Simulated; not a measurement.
# GeLa5Au3, PBE: a self-consistent calculation at fixed positions

Program: an electronic-structure code (development build), plane waves with its own PAW datasets. The system is an isolated atom, molecule or cluster in a periodic box.

## Input

Lengths are in Å, energies in eV and positions fractional. Keys for the starting density, mixing and convergence are left out.

```yaml
crystal:
  lattice:
    - [12.206784, 0.0, 0.0]
    - [0.0, 12.206784, 0.0]
    - [0.0, 0.0, 12.206784]
  atoms:
    - { symbol: Ge, position: [0.5, 0.5, 0.5] }
    - { symbol: La, position: [0.675743895, 0.601445616, 0.649314928] }
    - { symbol: Au, position: [0.675726322, 0.398523947, 0.482452443] }
    - { symbol: La, position: [0.675743895, 0.601445616, 0.327931097] }
    - { symbol: Au, position: [0.5, 0.702891232, 0.482452443] }
    - { symbol: La, position: [0.500017573, 0.297078331, 0.327931097] }
    - { symbol: La, position: [0.500017573, 0.297078331, 0.649314928] }
    - { symbol: Au, position: [0.324273678, 0.398523947, 0.482452443] }
    - { symbol: La, position: [0.32429125, 0.601445616, 0.327931097] }
kpoints:
  mp_grid: { grid: [1, 1, 1], shift: [0.0, 0.0, 0.0] }
magnetization:
  spin_polarized: false
scf:
  occupations: { method: gaussian, width: 0.0121 }
  lower_state_search: "off"
hamiltonian:
  pseudopotentials: { kind: paw }
  xc: pbe
basis:
  ecutwfc: 420
```

## Result

- Free energy: -74984.9611 eV per cell, -8331.6623 eV per atom (its zero depends on the PAW datasets)
- Energy extrapolated to zero smearing: -74984.9609 eV per cell
- Valence electrons: 126
- k-points at the start of the run: 1
- Spin: not polarised

Electrons near each atom are the smooth valence density's integral over a sphere (radii in Å: Ge 1.40, La 1.40, Au 1.40). The spheres may overlap, only waves up to 11 Å⁻¹ are summed, and the values aren't ionic charges.

| Atom | Electrons |
|---|---|
| Ge 1 | 13.20 |
| La 2 | 8.16 |
| Au 3 | 17.85 |
| La 4 | 8.14 |
| Au 5 | 17.83 |
| La 6 | 8.14 |
| La 7 | 8.16 |
| Au 8 | 17.83 |
| La 9 | 8.11 |

Long-wave Fourier components of the smooth valence density, as its integral over the cell times exp(-iG·r), in electrons:

| h k l | d, Å | Re | Im |
|---|---|---|---|
| 0 0 1 | 12.207 | -95.6 | -16.6 |
| 0 1 0 | 12.207 | -79.3 | -5.87 |
| 1 0 0 | 12.207 | -82.8 | 9.04 |
| 0 1 1 | 8.632 | 65.8 | 16.4 |
| 0 1 -1 | 8.632 | 57.6 | -5.91 |
| 1 0 1 | 8.632 | 57.1 | 3.60 |
| 1 0 -1 | 8.632 | 70.4 | -13.8 |
| 1 1 0 | 8.632 | 42.6 | -4.39 |
| 1 -1 0 | 8.632 | 52.3 | -9.22 |
| 1 1 1 | 7.048 | -32.8 | -2.89 |
| 1 1 -1 | 7.048 | -37.7 | 14.6 |
| 1 -1 1 | 7.048 | -33.3 | -0.02 |
| 1 -1 -1 | 7.048 | -48.3 | 3.48 |
| 0 0 2 | 6.103 | 44.5 | 16.0 |

This state isn't known to be the ground state.
